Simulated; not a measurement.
# Ir2LuSi2, PBE: a self-consistent calculation at fixed positions

Program: an electronic-structure code (development build), plane waves with its own PAW datasets. The cell is a known structure type with other elements put in, then strained and with its atoms displaced. It was generated, and needn't be a real material.

## Input

Lengths are in Å, energies in eV and positions fractional. Keys for the starting density, mixing and convergence are left out.

```yaml
crystal:
  lattice:
    - [0.039555, 4.143006, -0.003469]
    - [4.307019, 0.039555, 0.084277]
    - [2.075365, 2.095312, -4.981448]
  atoms:
    - { symbol: Ir, position: [0.713909, 0.254506, 0.504314] }
    - { symbol: Ir, position: [0.283298, 0.728484, 0.498222] }
    - { symbol: Lu, position: [0.996024, 0.997072, 0.011779] }
    - { symbol: Si, position: [0.392779, 0.392405, 0.219324] }
    - { symbol: Si, position: [0.56683, 0.610691, 0.772332] }
kpoints:
  mp_grid: { grid: [5, 5, 4], shift: [0.5, 0.0, 0.5] }
magnetization:
  spin_polarized: false
scf:
  occupations: { method: fermi_dirac }
  lower_state_search: "off"
hamiltonian:
  pseudopotentials: { kind: paw }
  xc: pbe
basis:
  ecutwfc: 420
```

## Result

- Free energy: -39878.3078 eV per cell, -7975.6616 eV per atom (its zero depends on the PAW datasets)
- Energy extrapolated to zero smearing: -39878.2709 eV per cell
- Valence electrons: 67
- k-points at the start of the run: 50
- Spin: not polarised

Electrons near each atom are the smooth valence density's integral over a sphere (radii in Å: Ir 1.40, Lu 1.40, Si 1.40). The spheres may overlap, only waves up to 11 Å⁻¹ are summed, and the values aren't ionic charges.

| Atom | Electrons |
|---|---|
| Ir 1 | 16.03 |
| Ir 2 | 16.10 |
| Lu 3 | 22.74 |
| Si 4 | 3.79 |
| Si 5 | 3.96 |

Long-wave Fourier components of the smooth valence density, as its integral over the cell times exp(-iG·r), in electrons:

| h k l | d, Å | Re | Im |
|---|---|---|---|
| 0 0 1 | 5.019 | -5.73 | -1.33 |
| 0 1 0 | 4.013 | 14.6 | 0.29 |
| 0 1 1 | 3.901 | 19.1 | -1.03 |
| 1 0 1 | 3.832 | 21.8 | -1.32 |
| 1 0 0 | 3.826 | 10.9 | 0.03 |
| 1 1 1 | 3.013 | -0.57 | -1.28 |
| 1 -1 0 | 2.957 | 0.26 | 1.27 |
| 0 1 -1 | 2.693 | 17.8 | 1.52 |
| 1 1 0 | 2.613 | 33.0 | 1.77 |
| 1 0 2 | 2.606 | 13.2 | -1.76 |
| 1 0 -1 | 2.600 | 19.9 | 1.66 |
| 0 1 2 | 2.593 | 14.1 | -2.06 |
| 1 -1 1 | 2.580 | 31.6 | -1.92 |
| 1 1 2 | 2.554 | 31.8 | -0.88 |

This state isn't known to be the ground state.
